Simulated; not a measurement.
# In8Ni2Hf2, PBE: a self-consistent calculation at fixed positions

Program: an electronic-structure code (development build), plane waves with its own PAW datasets. The cell is a known structure type with other elements put in, then strained and with its atoms displaced. It was generated, and needn't be a real material.

## Input

Lengths are in Å, energies in eV and positions fractional. Keys for the starting density, mixing and convergence are left out.

```yaml
crystal:
  lattice:
    - [4.215461, -0.15824, 0.095284]
    - [2.405975, -7.927408, -0.105859]
    - [-0.153513, -0.131214, -6.856761]
  atoms:
    - { symbol: In, position: [0.464797, 0.00059, 0.98343] }
    - { symbol: In, position: [0.508363, 0.001984, 0.516144] }
    - { symbol: Ni, position: [0.790059, 0.489137, 0.768708] }
    - { symbol: Ni, position: [0.300117, 0.555445, 0.223698] }
    - { symbol: In, position: [0.339683, 0.345585, 0.930029] }
    - { symbol: In, position: [0.795308, 0.615374, 0.431314] }
    - { symbol: In, position: [0.674636, 0.654253, 0.042046] }
    - { symbol: In, position: [0.382697, 0.362862, 0.497934] }
    - { symbol: Hf, position: [0.122515, 0.790022, 0.746979] }
    - { symbol: Hf, position: [0.92622, 0.260654, 0.24317] }
    - { symbol: In, position: [0.912951, 0.136192, 0.749852] }
    - { symbol: In, position: [0.13047, 0.866178, 0.282697] }
kpoints:
  mp_grid: { grid: [5, 3, 3], shift: [0.5, 0.0, 0.0] }
magnetization:
  spin_polarized: false
scf:
  occupations: { method: fermi_dirac }
  lower_state_search: "off"
hamiltonian:
  pseudopotentials: { kind: paw }
  xc: pbe
basis:
  ecutwfc: 420
```

## Result

- Free energy: -87901.4256 eV per cell, -7325.1188 eV per atom (its zero depends on the PAW datasets)
- Energy extrapolated to zero smearing: -87901.3358 eV per cell
- Valence electrons: 192
- k-points at the start of the run: 23
- Spin: not polarised

Electrons near each atom are the smooth valence density's integral over a sphere (radii in Å: In 1.40, Ni 1.38, Hf 1.40). The spheres may overlap, only waves up to 11 Å⁻¹ are summed, and the values aren't ionic charges.

| Atom | Electrons |
|---|---|
| In 1 | 11.73 |
| In 2 | 11.70 |
| Ni 3 | 17.83 |
| Ni 4 | 18.07 |
| In 5 | 11.74 |
| In 6 | 11.81 |
| In 7 | 11.91 |
| In 8 | 11.81 |
| Hf 9 | 23.91 |
| Hf 10 | 23.88 |
| In 11 | 11.81 |
| In 12 | 11.70 |

Long-wave Fourier components of the smooth valence density, as its integral over the cell times exp(-iG·r), in electrons:

| h k l | d, Å | Re | Im |
|---|---|---|---|
| 0 1 0 | 7.827 | -19.6 | 2.55 |
| 0 0 1 | 6.847 | 2.57 | -0.33 |
| 0 1 1 | 5.262 | -15.9 | 10.8 |
| 0 1 -1 | 5.051 | 9.49 | -10.4 |
| 1 1 0 | 4.139 | 15.4 | -10.6 |
| 1 0 0 | 3.983 | 14.2 | -5.21 |
| 0 2 0 | 3.913 | -1.48 | 4.39 |
| 1 1 -1 | 3.600 | 5.62 | -5.93 |
| 1 0 -1 | 3.529 | 3.45 | -4.78 |
| 1 1 1 | 3.488 | -6.48 | -9.71 |
| 0 2 1 | 3.460 | -12.1 | 1.87 |
| 0 0 2 | 3.424 | -38.4 | 8.63 |
| 1 2 0 | 3.403 | -10.2 | 8.74 |
| 1 0 1 | 3.363 | -12.6 | 0.88 |

This state isn't known to be the ground state.
